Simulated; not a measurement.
# OI, PBE: a self-consistent calculation at fixed positions

Program: an electronic-structure code (development build), plane waves with its own PAW datasets. The system is an isolated atom, molecule or cluster in a periodic box.

## Input

Lengths are in Å, energies in eV and positions fractional. Keys for the starting density, mixing and convergence are left out.

```yaml
crystal:
  lattice:
    - [6.517879, 0.0, 0.0]
    - [0.0, 7.656419, 0.0]
    - [0.0, 0.0, 7.952696]
  atoms:
    - { symbol: O, position: [0.578258, 0.643183, 0.250479] }
    - { symbol: I, position: [0.661194, 0.60636, 0.00524] }
kpoints:
  mp_grid: { grid: [1, 1, 1], shift: [0.0, 0.0, 0.0] }
magnetization:
  spin_polarized: false
scf:
  occupations: { method: fermi_dirac }
  lower_state_search: "off"
hamiltonian:
  pseudopotentials: { kind: paw }
  xc: pbe
basis:
  ecutwfc: 420
```

## Result

- Free energy: -8076.3991 eV per cell, -4038.1996 eV per atom (its zero depends on the PAW datasets)
- Energy extrapolated to zero smearing: -8076.2867 eV per cell
- Valence electrons: 23
- k-points at the start of the run: 1
- Spin: not polarised

Electrons near each atom are the smooth valence density's integral over a sphere (radii in Å: O 0.95, I 1.40). The spheres may overlap, only waves up to 11 Å⁻¹ are summed, and the values aren't ionic charges.

| Atom | Electrons |
|---|---|
| O 1 | 5.34 |
| I 2 | 14.97 |

Long-wave Fourier components of the smooth valence density, as its integral over the cell times exp(-iG·r), in electrons:

| h k l | d, Å | Re | Im |
|---|---|---|---|
| 0 0 1 | 7.953 | 15.3 | -6.45 |
| 0 1 0 | 7.656 | -15.6 | 14.0 |
| 1 0 0 | 6.518 | -12.9 | 15.2 |
| 0 1 1 | 5.516 | -6.37 | 12.6 |
| 0 1 -1 | 5.516 | -15.7 | 4.84 |
| 1 0 1 | 5.041 | -4.21 | 16.6 |
| 1 0 -1 | 5.041 | -10.2 | 6.52 |
| 1 1 0 | 4.963 | -0.51 | -18.7 |
| 1 -1 0 | 4.963 | 17.7 | -2.39 |
| 1 1 1 | 4.210 | -6.88 | -13.3 |
| 1 1 -1 | 4.210 | 4.12 | -11.6 |
| 1 -1 1 | 4.210 | 13.7 | -9.36 |
| 1 -1 -1 | 4.210 | 9.94 | 0.86 |
| 0 0 2 | 3.976 | 7.23 | -0.67 |

This state isn't known to be the ground state.
